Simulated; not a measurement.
# N6Re3, BLYP: a self-consistent calculation at fixed positions

Program: an electronic-structure code (development build), plane waves with its own PAW datasets. The cell is a slab in vacuum. It was generated, and needn't be a real material.

## Input

Lengths are in Å, energies in eV and positions fractional. Keys for the starting density, mixing and convergence are left out.

```yaml
crystal:
  lattice:
    - [3.337791, 0.0, 0.0]
    - [9.9e-05, 3.156277, 0.0]
    - [0.0, 0.0, 24.70406541]
  atoms:
    - { symbol: "N", position: [0.415514, 0.496066, 0.38395571] }
    - { symbol: "N", position: [0.916677, 0.49788, 0.50080978] }
    - { symbol: "N", position: [0.419132, 0.497433, 0.61642986] }
    - { symbol: "N", position: [0.921069, 0.499993, 0.42374662] }
    - { symbol: "N", position: [0.411766, 0.498579, 0.53791802] }
    - { symbol: "N", position: [0.923641, 0.504653, 0.65592708] }
    - { symbol: Re, position: [0.919942, 0.012622, 0.34407292] }
    - { symbol: Re, position: [0.412856, 0.00044, 0.46113395] }
    - { symbol: Re, position: [0.914568, 0.007504, 0.57945816] }
kpoints:
  mp_grid: { grid: [5, 6, 1], shift: [0.5, 0.5, 0.0] }
magnetization:
  spin_polarized: false
scf:
  occupations: { method: fermi_dirac, width: 0.1208 }
  lower_state_search: "off"
hamiltonian:
  pseudopotentials: { kind: paw }
  xc: blyp
efield:
  axis: 3
  dipole_correction: true
basis:
  ecutwfc: 420
```

## Result

- Free energy: -34964.1499 eV per cell, -3884.9055 eV per atom (its zero depends on the PAW datasets)
- Energy extrapolated to zero smearing: -34963.9097 eV per cell
- Valence electrons: 75
- k-points at the start of the run: 15
- Spin: not polarised

Electrons near each atom are the smooth valence density's integral over a sphere (radii in Å: N 1.02, Re 1.40). The spheres may overlap, only waves up to 11 Å⁻¹ are summed, and the values aren't ionic charges.

| Atom | Electrons |
|---|---|
| N 1 | 4.60 |
| N 2 | 4.68 |
| N 3 | 4.51 |
| N 4 | 4.65 |
| N 5 | 4.66 |
| N 6 | 4.32 |
| Re 7 | 13.06 |
| Re 8 | 13.27 |
| Re 9 | 13.20 |

Long-wave Fourier components of the smooth valence density, as the integral over the cell of the density times exp(-iG·r), in electrons:

| h k l | d, Å | Re | Im |
|---|---|---|---|
| 0 0 1 | 24.704 | -60.0 | -5.75 |
| 0 0 2 | 12.352 | 26.1 | 5.17 |
| 0 0 3 | 8.235 | 3.46 | 1.09 |
| 0 0 4 | 6.176 | -13.5 | -6.21 |
| 0 0 5 | 4.941 | 6.98 | 4.49 |
| 0 0 6 | 4.117 | 2.18 | 3.29 |
| 0 0 7 | 3.529 | -3.38 | -11.1 |
| 1 0 0 | 3.338 | 8.08 | 3.96 |
| 1 0 1 | 3.308 | -3.73 | -2.14 |
| 1 0 -1 | 3.308 | -3.81 | -1.16 |
| 1 0 2 | 3.222 | -3.68 | -4.82 |
| 1 0 -2 | 3.222 | -6.45 | -1.36 |
| 0 1 0 | 3.156 | 5.33 | -1.25 |
| 0 1 1 | 3.131 | -4.39 | -6.05 |

This state isn't known to be the ground state.
